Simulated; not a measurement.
# Si8Tb4Ru4, PBE: a self-consistent calculation at fixed positions

Program: an electronic-structure code (development build), plane waves with its own PAW datasets. The cell is a slab in vacuum. It was generated, and needn't be a real material.

## Input

Lengths are in Å, energies in eV and positions fractional. Keys for the starting density, mixing and convergence are left out.

```yaml
crystal:
  lattice:
    - [5.805478, 0.0, 0.0]
    - [-1.541021, 8.487544, 0.0]
    - [0.0, 0.0, 18.563793]
  atoms:
    - { symbol: Si, position: [0.957315, 0.563434, 0.089822] }
    - { symbol: Si, position: [0.459512, 0.615357, 0.246432] }
    - { symbol: Si, position: [0.443354, 0.507848, 0.094893] }
    - { symbol: Si, position: [0.947661, 0.564875, 0.251934] }
    - { symbol: Tb, position: [0.630256, 0.23365, 0.035913] }
    - { symbol: Tb, position: [0.132029, 0.295847, 0.191524] }
    - { symbol: Tb, position: [0.768548, 0.828654, 0.147884] }
    - { symbol: Tb, position: [0.282057, 0.892073, 0.302644] }
    - { symbol: Si, position: [0.299532, 0.943982, 0.140021] }
    - { symbol: Si, position: [0.815192, 0.000361, 0.29608] }
    - { symbol: Si, position: [0.102553, 0.125977, 0.046631] }
    - { symbol: Si, position: [0.609219, 0.179784, 0.201455] }
    - { symbol: Ru, position: [0.163776, 0.373135, 0.026589] }
    - { symbol: Ru, position: [0.67404, 0.434902, 0.181259] }
    - { symbol: Ru, position: [0.73226, 0.638008, 0.007353] }
    - { symbol: Ru, position: [0.240043, 0.69172, 0.158149] }
kpoints:
  mp_grid: { grid: [3, 2, 1], shift: [0.0, 0.5, 0.0] }
magnetization:
  spin_polarized: false
scf:
  occupations: { method: fermi_dirac }
  lower_state_search: "off"
hamiltonian:
  pseudopotentials: { kind: paw }
  xc: pbe
basis:
  ecutwfc: 420
```

## Result

- Free energy: -68353.5728 eV per cell, -4272.0983 eV per atom (its zero depends on the PAW datasets)
- Energy extrapolated to zero smearing: -68351.8047 eV per cell
- Valence electrons: 172
- k-points at the start of the run: 3
- Spin: not polarised

Electrons near each atom are the smooth valence density's integral over a sphere (radii in Å: Si 1.40, Tb 1.40, Ru 1.40). The spheres may overlap, only waves up to 11 Å⁻¹ are summed, and the values aren't ionic charges.

| Atom | Electrons |
|---|---|
| Si 1 | 4.11 |
| Si 2 | 3.47 |
| Si 3 | 4.08 |
| Si 4 | 3.44 |
| Tb 5 | 16.82 |
| Tb 6 | 16.87 |
| Tb 7 | 16.87 |
| Tb 8 | 16.82 |
| Si 9 | 3.51 |
| Si 10 | 2.95 |
| Si 11 | 3.54 |
| Si 12 | 3.45 |
| Ru 13 | 15.44 |
| Ru 14 | 15.79 |
| Ru 15 | 15.08 |
| Ru 16 | 15.82 |

Long-wave Fourier components of the smooth valence density, as its integral over the cell times exp(-iG·r), in electrons:

| h k l | d, Å | Re | Im |
|---|---|---|---|
| 0 0 1 | 18.564 | 89.3 | -109 |
| 0 0 2 | 9.282 | -10.8 | -69.7 |
| 0 1 0 | 8.488 | -22.3 | 1.62 |
| 0 1 1 | 7.719 | -19.7 | -7.07 |
| 0 1 -1 | 7.719 | -39.1 | -17.5 |
| 0 1 2 | 6.264 | -20.2 | 5.31 |
| 0 1 -2 | 6.264 | -9.97 | -41.9 |
| 0 0 3 | 6.188 | -6.67 | -6.79 |
| 1 0 0 | 5.712 | -0.84 | 0.59 |
| 1 0 1 | 5.460 | -10.8 | 16.2 |
| 1 0 -1 | 5.460 | 9.63 | 18.3 |
| 1 -1 0 | 5.188 | 0.48 | -4.56 |
| 0 1 3 | 5.000 | 4.35 | -4.33 |
| 0 1 -3 | 5.000 | 13.7 | -13.9 |

This state isn't known to be the ground state.
